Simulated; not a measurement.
# Ir3TbGa2, PBE: a self-consistent calculation at fixed positions

Program: an electronic-structure code (development build), plane waves with its own PAW datasets. The cell is a known structure type with other elements put in, then strained and with its atoms displaced. It was generated, and needn't be a real material.

## Input

Lengths are in Å, energies in eV and positions fractional. Keys for the starting density, mixing and convergence are left out.

```yaml
crystal:
  lattice:
    - [4.418605, 7.673746, 0.046735]
    - [-4.530528, 7.738365, 0.005421]
    - [0.019047, 0.013882, 4.109455]
  atoms:
    - { symbol: Ir, position: [0.484595, 0.507554, 0.551858] }
    - { symbol: Ir, position: [0.479196, 0.012326, 0.530958] }
    - { symbol: Ir, position: [0.010463, 0.495392, 0.5075] }
    - { symbol: Tb, position: [0.993054, 0.007091, 0.973092] }
    - { symbol: Ga, position: [0.34297, 0.307248, 0.980053] }
    - { symbol: Ga, position: [0.660797, 0.668436, 0.049695] }
kpoints:
  mp_grid: { grid: [3, 3, 5], shift: [0.0, 0.0, 0.0] }
magnetization:
  spin_polarized: false
scf:
  occupations: { method: fermi_dirac }
  lower_state_search: "off"
hamiltonian:
  pseudopotentials: { kind: paw }
  xc: pbe
basis:
  ecutwfc: 420
```

## Result

- Free energy: -53294.7666 eV per cell, -8882.4611 eV per atom (its zero depends on the PAW datasets)
- Energy extrapolated to zero smearing: -53294.0106 eV per cell
- Valence electrons: 96
- k-points at the start of the run: 23
- Spin: not polarised

Electrons near each atom are the smooth valence density's integral over a sphere (radii in Å: Ir 1.40, Tb 1.40, Ga 1.40). The spheres may overlap, only waves up to 11 Å⁻¹ are summed, and the values aren't ionic charges.

| Atom | Electrons |
|---|---|
| Ir 1 | 15.34 |
| Ir 2 | 15.35 |
| Ir 3 | 15.33 |
| Tb 4 | 16.68 |
| Ga 5 | 11.44 |
| Ga 6 | 11.40 |

Long-wave Fourier components of the smooth valence density, as its integral over the cell times exp(-iG·r), in electrons:

| h k l | d, Å | Re | Im |
|---|---|---|---|
| 0 1 0 | 7.787 | -8.86 | -2.48 |
| 1 1 0 | 7.705 | -11.5 | -0.33 |
| 1 0 0 | 7.690 | -11.6 | -3.70 |
| 1 2 0 | 4.483 | 22.2 | 2.53 |
| 1 -1 0 | 4.474 | 22.5 | -0.21 |
| 2 1 0 | 4.427 | 22.5 | 3.56 |
| 0 0 1 | 4.109 | -3.21 | 7.58 |
| 0 2 0 | 3.894 | 37.1 | -5.58 |
| 2 2 0 | 3.853 | 41.1 | 0.41 |
| 2 0 0 | 3.845 | 40.7 | 5.23 |
| 1 0 1 | 3.642 | 17.4 | 1.35 |
| 0 1 -1 | 3.641 | 12.2 | -2.07 |
| 1 1 1 | 3.636 | 11.0 | 3.18 |
| 0 1 1 | 3.627 | 20.0 | 0.40 |

This state isn't known to be the ground state.
